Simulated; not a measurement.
# ZnF6V, LDA with spin-orbit coupling: a self-consistent calculation at fixed positions

Program: an electronic-structure code (development build), plane waves with its own PAW datasets. The cell is a known structure type with other elements put in, at an estimated volume. It was generated, and needn't be a real material.

## Input

Lengths are in Å, energies in eV and positions fractional. Keys for the starting density, mixing and convergence are left out.

```yaml
crystal:
  lattice:
    - [2.49869612, 4.32786577, 0.0]
    - [-2.49869612, 4.32786577, 0.0]
    - [-2.49869612, 1.44261891, 4.68284472]
  atoms:
    - { symbol: Zn, position: [0.5, 0.0, 0.5] }
    - { symbol: F, position: [0.249, 0.846, 0.79] }
    - { symbol: F, position: [0.905, 0.459, 0.79] }
    - { symbol: F, position: [0.636, 0.115, 0.79] }
    - { symbol: F, position: [0.751, 0.154, 0.21] }
    - { symbol: F, position: [0.095, 0.541, 0.21] }
    - { symbol: F, position: [0.364, 0.885, 0.21] }
    - { symbol: V, position: [0.0, 0.0, 0.0], spin: 2, spin_axis: [-0.45428, 0.26228, 0.85137] }
kpoints:
  mp_grid: { grid: [4, 5, 4], shift: [0.5, 0.0, 0.5] }
magnetization:
  noncollinear: true
  spin_orbit: true
scf:
  occupations: { method: gaussian, width: 0.0172 }
hamiltonian:
  pseudopotentials: { kind: paw_fr }
  xc: lda
basis:
  ecutwfc: 420
```

## Result

- Free energy: -10872.9271 eV per cell, -1359.1159 eV per atom (its zero depends on the PAW datasets)
- Energy extrapolated to zero smearing: -10872.9262 eV per cell
- Valence electrons: 67
- k-points at the start of the run: 40
- Spin: spinor wavefunctions
- Total spin moment of the cell: about (-0.5, 0.9, 0.0) μB

Electrons near each atom are the smooth valence density's integral over a sphere (radii in Å: Zn 1.40, F 0.96, V 1.40). The spheres may overlap, only waves up to 11 Å⁻¹ are summed, and the values aren't ionic charges. The spin moments are the program's own, under a smooth weight round each atom that overlaps its neighbours', so an atom can show some of a neighbour's spin and they needn't add up to the total.

| Atom | Electrons | Spin moment (x, y, z), μB |
|---|---|---|
| Zn 1 | 11.03 | -0.01, 0.01, 0.00 |
| F 2 | 6.69 | -0.04, 0.07, 0.00 |
| F 3 | 6.69 | -0.04, 0.07, 0.00 |
| F 4 | 6.69 | -0.04, 0.07, 0.00 |
| F 5 | 6.69 | -0.04, 0.07, 0.00 |
| F 6 | 6.69 | -0.04, 0.07, 0.00 |
| F 7 | 6.69 | -0.04, 0.07, 0.00 |
| V 8 | 14.21 | -0.38, 0.76, 0.00 |

Long-wave Fourier components of the smooth valence density, as its integral over the cell times exp(-iG·r), in electrons:

| h k l | d, Å | Re | Im |
|---|---|---|---|
| 0 0 1 | 4.683 | 9.85 | 0.00 |
| 0 1 1 | 4.136 | 2.37 | 0.00 |
| 1 0 0 | 4.136 | 2.37 | 0.00 |
| 1 1 0 | 4.136 | 2.37 | 0.00 |
| 0 1 0 | 3.685 | 22.4 | 0.00 |
| 1 0 -1 | 3.685 | 22.4 | 0.00 |
| 1 1 1 | 3.685 | 22.4 | 0.00 |
| 1 1 -1 | 2.727 | 12.8 | 0.00 |
| 0 1 2 | 2.727 | 12.8 | 0.00 |
| 1 0 1 | 2.727 | 12.8 | 0.00 |
| 1 -1 -1 | 2.499 | 0.76 | 0.00 |
| 1 2 1 | 2.499 | 0.76 | 0.00 |
| 2 1 0 | 2.499 | 0.76 | 0.00 |
| 0 1 -1 | 2.357 | -0.63 | 0.00 |

This state isn't known to be the ground state.
